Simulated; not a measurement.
# Te4Th2I4, BLYP: a self-consistent calculation at fixed positions

Program: an electronic-structure code (development build), plane waves with its own PAW datasets. The cell matches entry 1526370 of the Crystallography Open Database, at 0.996 times its volume per atom.

## Input

Lengths are in Å, energies in eV and positions fractional. Keys for the starting density, mixing and convergence are left out.

```yaml
crystal:
  lattice:
    - [7.631149, 0.0, 0.0]
    - [3.815575, -7.157822, 0.0]
    - [2.79909, 0.0, -7.190426]
  atoms:
    - { symbol: Te, position: [0.1343, 0.0, 0.6549] }
    - { symbol: Te, position: [0.8657, 0.0, 0.3451] }
    - { symbol: Th, position: [0.1415, 0.717, 0.0] }
    - { symbol: Th, position: [0.8585, 0.283, 0.0] }
    - { symbol: Te, position: [0.6537, 0.0, 0.125] }
    - { symbol: Te, position: [0.3463, 0.0, 0.875] }
    - { symbol: I, position: [0.4366, 0.5846, 0.2549] }
    - { symbol: I, position: [0.9788, 0.5846, 0.7451] }
    - { symbol: I, position: [0.5634, 0.4154, 0.7451] }
    - { symbol: I, position: [0.0212, 0.4154, 0.2549] }
kpoints:
  mp_grid: { grid: [3, 3, 3], shift: [0.0, 0.0, 0.0] }
magnetization:
  spin_polarized: false
scf:
  occupations: { method: fermi_dirac }
  lower_state_search: "off"
hamiltonian:
  pseudopotentials: { kind: paw }
  xc: blyp
basis:
  ecutwfc: 420
```

## Result

- Free energy: -84652.6486 eV per cell, -8465.2649 eV per atom (its zero depends on the PAW datasets)
- Energy extrapolated to zero smearing: -84652.6452 eV per cell
- Valence electrons: 156
- k-points at the start of the run: 10
- Spin: not polarised

Electrons near each atom are the smooth valence density's integral over a sphere (radii in Å: Te 1.40, Th 1.40, I 1.40). The spheres may overlap, only waves up to 11 Å⁻¹ are summed, and the values aren't ionic charges.

| Atom | Electrons |
|---|---|
| Te 1 | 14.16 |
| Te 2 | 14.16 |
| Th 3 | 8.51 |
| Th 4 | 8.51 |
| Te 5 | 14.16 |
| Te 6 | 14.16 |
| I 7 | 15.17 |
| I 8 | 15.17 |
| I 9 | 15.17 |
| I 10 | 15.17 |

Long-wave Fourier components of the smooth valence density, as its integral over the cell times exp(-iG·r), in electrons:

| h k l | d, Å | Re | Im |
|---|---|---|---|
| 0 0 1 | 7.190 | 21.2 | 0.00 |
| 0 1 0 | 7.158 | 0.66 | 0.00 |
| 1 0 0 | 6.369 | 16.0 | 0.00 |
| 1 1 0 | 6.369 | 16.0 | 0.00 |
| 1 0 1 | 5.792 | 7.02 | 0.00 |
| 1 1 1 | 5.792 | 7.02 | 0.00 |
| 0 1 1 | 5.073 | 2.19 | 0.00 |
| 0 1 -1 | 5.073 | 2.19 | 0.00 |
| 1 0 -1 | 4.146 | -25.4 | 0.00 |
| 1 1 -1 | 4.146 | -25.4 | 0.00 |
| 1 2 0 | 3.962 | -12.8 | 0.00 |
| 1 -1 0 | 3.962 | -12.8 | 0.00 |
| 1 -1 1 | 3.811 | 34.1 | 0.00 |
| 1 2 1 | 3.811 | 34.1 | 0.00 |

This state isn't known to be the ground state.
